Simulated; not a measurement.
# Se6Al4, PBE: a self-consistent calculation at fixed positions

Program: an electronic-structure code (development build), plane waves with its own PAW datasets. The cell is strained, with displaced atoms. It was generated, and needn't be a real material.

## Input

Lengths are in Å, energies in eV and positions fractional. Keys for the starting density, mixing and convergence are left out.

```yaml
crystal:
  lattice:
    - [-0.03118, 6.784794, 0.02022]
    - [5.964223, -3.419454, 0.034886]
    - [3.80306, -0.036349, -6.33906]
  atoms:
    - { symbol: Se, position: [0.74837, 0.31046, 0.023465] }
    - { symbol: Se, position: [0.556201, 0.332223, 0.49639] }
    - { symbol: Se, position: [0.073092, 0.995702, 0.01474] }
    - { symbol: Se, position: [0.910352, 0.99189, 0.497029] }
    - { symbol: Se, position: [0.428272, 0.660764, 0.987743] }
    - { symbol: Se, position: [0.269713, 0.671089, 0.47731] }
    - { symbol: Al, position: [0.464437, 0.089867, 0.880233] }
    - { symbol: Al, position: [0.613315, 0.085414, 0.3706] }
    - { symbol: Al, position: [0.145659, 0.427176, 0.874497] }
    - { symbol: Al, position: [0.271495, 0.417573, 0.384722] }
kpoints:
  mp_grid: { grid: [3, 4, 3], shift: [0.5, 0.0, 0.5] }
magnetization:
  spin_polarized: false
scf:
  occupations: { method: fermi_dirac }
  lower_state_search: "off"
hamiltonian:
  pseudopotentials: { kind: paw }
  xc: pbe
basis:
  ecutwfc: 420
```

## Result

- Free energy: -34971.2472 eV per cell, -3497.1247 eV per atom (its zero depends on the PAW datasets)
- Energy extrapolated to zero smearing: -34971.2469 eV per cell
- Valence electrons: 108
- k-points at the start of the run: 19
- Spin: not polarised

Electrons near each atom are the smooth valence density's integral over a sphere (radii in Å: Se 1.40, Al 1.40). The spheres may overlap, only waves up to 11 Å⁻¹ are summed, and the values aren't ionic charges.

| Atom | Electrons |
|---|---|
| Se 1 | 15.27 |
| Se 2 | 15.19 |
| Se 3 | 14.99 |
| Se 4 | 15.02 |
| Se 5 | 15.15 |
| Se 6 | 15.31 |
| Al 7 | 2.11 |
| Al 8 | 2.38 |
| Al 9 | 2.23 |
| Al 10 | 2.48 |

Long-wave Fourier components of the smooth valence density, as its integral over the cell times exp(-iG·r), in electrons:

| h k l | d, Å | Re | Im |
|---|---|---|---|
| 0 0 1 | 6.368 | -0.13 | -5.05 |
| 1 -1 0 | 5.670 | 2.19 | 5.48 |
| 1 0 0 | 5.645 | -5.19 | -2.24 |
| 0 1 1 | 5.624 | -0.39 | -1.81 |
| 0 1 0 | 5.124 | 1.95 | -3.06 |
| 1 -1 -1 | 5.005 | -1.97 | -1.76 |
| 1 0 1 | 4.953 | 4.24 | 1.00 |
| 1 0 -1 | 3.744 | 2.05 | 3.45 |
| 1 -1 1 | 3.737 | -3.12 | 2.08 |
| 0 1 2 | 3.664 | -4.15 | -3.55 |
| 1 -2 -1 | 3.436 | -2.34 | -37.4 |
| 1 1 1 | 3.409 | 2.27 | -39.0 |
| 2 -1 0 | 3.392 | 33.0 | -0.87 |
| 0 1 -1 | 3.264 | 1.91 | -0.90 |

This state isn't known to be the ground state.
